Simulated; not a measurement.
# Pr4Pb2Zn10, r2SCAN: a self-consistent calculation at fixed positions

Program: an electronic-structure code (development build), plane waves with its own PAW datasets. The cell is strained, with displaced atoms. It was generated, and needn't be a real material.

## Input

Lengths are in Å, energies in eV and positions fractional. Keys for the starting density, mixing and convergence are left out.

```yaml
crystal:
  lattice:
    - [4.625077, -0.026504, 0.02852]
    - [2.361917, -8.497153, 0.091838]
    - [-0.058298, 0.085115, -9.365034]
  atoms:
    - { symbol: Pr, position: [0.795499, 0.413851, 0.747914] }
    - { symbol: Pr, position: [0.217072, 0.594457, 0.264296] }
    - { symbol: Pr, position: [0.00941, 0.004274, 0.003928] }
    - { symbol: Pr, position: [0.013956, 0.991796, 0.497479] }
    - { symbol: Pb, position: [0.459782, 0.120017, 0.759453] }
    - { symbol: Pb, position: [0.534681, 0.888918, 0.250861] }
    - { symbol: Zn, position: [0.174331, 0.603634, 0.886681] }
    - { symbol: Zn, position: [0.81767, 0.37908, 0.374546] }
    - { symbol: Zn, position: [0.766761, 0.392554, 0.114895] }
    - { symbol: Zn, position: [0.185137, 0.617858, 0.603961] }
    - { symbol: Zn, position: [0.359522, 0.327299, 0.97529] }
    - { symbol: Zn, position: [0.643831, 0.702269, 0.490647] }
    - { symbol: Zn, position: [0.666059, 0.66888, 0.996688] }
    - { symbol: Zn, position: [0.336811, 0.32829, 0.527108] }
    - { symbol: Zn, position: [0.620113, 0.789381, 0.752694] }
    - { symbol: Zn, position: [0.384408, 0.222364, 0.246571] }
kpoints:
  mp_grid: { grid: [4, 2, 2], shift: [0.5, 0.5, 0.0] }
magnetization:
  spin_polarized: false
scf:
  occupations: { method: fermi_dirac }
  lower_state_search: standard
hamiltonian:
  pseudopotentials: { kind: paw }
  xc: r2scan
basis:
  ecutwfc: 500
```

## Result

- Free energy: -84893.2826 eV per cell, -5305.8302 eV per atom (its zero depends on the PAW datasets)
- Energy extrapolated to zero smearing: -84892.5742 eV per cell
- Valence electrons: 200
- k-points at the start of the run: 8
- Spin: not polarised

Electrons near each atom are the smooth valence density's integral over a sphere (radii in Å: Pr 1.40, Pb 1.40, Zn 1.40). The spheres may overlap, only waves up to 11 Å⁻¹ are summed, and the values aren't ionic charges.

| Atom | Electrons |
|---|---|
| Pr 1 | 10.40 |
| Pr 2 | 10.37 |
| Pr 3 | 10.30 |
| Pr 4 | 10.30 |
| Pb 5 | 12.22 |
| Pb 6 | 12.21 |
| Zn 7 | 11.35 |
| Zn 8 | 11.25 |
| Zn 9 | 11.33 |
| Zn 10 | 11.34 |
| Zn 11 | 11.36 |
| Zn 12 | 11.31 |
| Zn 13 | 11.31 |
| Zn 14 | 11.24 |
| Zn 15 | 11.20 |
| Zn 16 | 11.13 |

Long-wave Fourier components of the smooth valence density, as its integral over the cell times exp(-iG·r), in electrons:

| h k l | d, Å | Re | Im |
|---|---|---|---|
| 0 0 1 | 9.363 | 0.07 | 1.59 |
| 0 1 0 | 8.482 | -26.9 | 0.41 |
| 0 1 -1 | 6.344 | 7.84 | -2.13 |
| 0 1 1 | 6.231 | -11.1 | -4.80 |
| 0 0 2 | 4.682 | 3.58 | 4.16 |
| 1 1 0 | 4.475 | -18.4 | 2.06 |
| 1 0 0 | 4.449 | -23.0 | -0.34 |
| 0 2 0 | 4.241 | -10.8 | 3.81 |
| 0 1 -2 | 4.131 | -8.50 | 4.64 |
| 0 1 2 | 4.068 | -11.5 | 2.89 |
| 1 1 -1 | 4.064 | 11.1 | 5.55 |
| 1 0 -1 | 4.029 | -5.65 | 3.00 |
| 1 1 1 | 4.011 | -9.01 | -5.73 |
| 1 0 1 | 4.008 | 0.25 | 4.50 |

This state isn't known to be the ground state.
